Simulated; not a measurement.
# Hg2Sb4S8, RPBE: a self-consistent calculation at fixed positions

Program: an electronic-structure code (development build), plane waves with its own PAW datasets. The cell is a known structure type with other elements put in, then strained and with its atoms displaced. It was generated, and needn't be a real material.

## Input

Lengths are in Å, energies in eV and positions fractional. Keys for the starting density, mixing and convergence are left out.

```yaml
crystal:
  lattice:
    - [0.001906, 4.016623, 0.001716]
    - [7.024247, -2.004985, -0.035882]
    - [-0.393224, 2.00289, -12.161069]
  atoms:
    - { symbol: Hg, position: [0.027886, 0.981453, 0.006718] }
    - { symbol: Hg, position: [0.980381, 0.473872, 0.512911] }
    - { symbol: Sb, position: [0.206082, 0.076452, 0.642743] }
    - { symbol: Sb, position: [0.754399, 0.944856, 0.354428] }
    - { symbol: Sb, position: [0.371077, 0.57226, 0.862731] }
    - { symbol: Sb, position: [0.649126, 0.433871, 0.143649] }
    - { symbol: S, position: [0.717733, 0.318379, 0.936201] }
    - { symbol: S, position: [0.291233, 0.681373, 0.063128] }
    - { symbol: S, position: [0.956396, 0.82802, 0.824273] }
    - { symbol: S, position: [0.027067, 0.172087, 0.1711] }
    - { symbol: S, position: [0.638019, 0.842526, 0.568044] }
    - { symbol: S, position: [0.388851, 0.202134, 0.430346] }
    - { symbol: S, position: [0.800679, 0.357715, 0.688143] }
    - { symbol: S, position: [0.168809, 0.644599, 0.321022] }
kpoints:
  mp_grid: { grid: [5, 3, 2], shift: [0.5, 0.5, 0.5] }
magnetization:
  spin_polarized: false
scf:
  occupations: { method: cold, width: 0.1099 }
  lower_state_search: "off"
hamiltonian:
  pseudopotentials: { kind: paw }
  xc: rpbe
basis:
  ecutwfc: 420
```

## Result

- Free energy: -60874.9367 eV per cell, -4348.2098 eV per atom (its zero depends on the PAW datasets)
- Energy extrapolated to zero smearing: -60874.9367 eV per cell
- Valence electrons: 148
- k-points at the start of the run: 15
- Spin: not polarised

Electrons near each atom are the smooth valence density's integral over a sphere (radii in Å: Hg 1.40, Sb 1.40, S 1.32). The spheres may overlap, only waves up to 11 Å⁻¹ are summed, and the values aren't ionic charges.

| Atom | Electrons |
|---|---|
| Hg 1 | 18.58 |
| Hg 2 | 18.57 |
| Sb 3 | 12.82 |
| Sb 4 | 12.79 |
| Sb 5 | 12.87 |
| Sb 6 | 12.81 |
| S 7 | 5.22 |
| S 8 | 5.28 |
| S 9 | 5.31 |
| S 10 | 5.35 |
| S 11 | 5.22 |
| S 12 | 5.22 |
| S 13 | 5.33 |
| S 14 | 5.15 |

Long-wave Fourier components of the smooth valence density, as its integral over the cell times exp(-iG·r), in electrons:

| h k l | d, Å | Re | Im |
|---|---|---|---|
| 0 0 1 | 12.164 | 1.34 | 0.42 |
| 0 1 0 | 7.023 | -1.29 | -2.58 |
| 0 1 -1 | 6.155 | 3.44 | 8.48 |
| 0 0 2 | 6.082 | 24.9 | -3.85 |
| 0 1 1 | 6.011 | 1.96 | 4.58 |
| 0 1 -2 | 4.661 | 19.0 | -1.15 |
| 0 1 2 | 4.536 | -17.8 | 0.24 |
| 0 0 3 | 4.055 | 1.57 | 2.44 |
| 1 0 0 | 3.820 | 22.0 | 1.60 |
| 1 -1 1 | 3.817 | 26.1 | -3.88 |
| 1 0 1 | 3.810 | 10.4 | -2.68 |
| 1 -1 0 | 3.809 | 10.1 | -1.90 |
| 0 1 -3 | 3.554 | 51.7 | 7.75 |
| 0 2 0 | 3.511 | 39.3 | 6.59 |

This state isn't known to be the ground state.
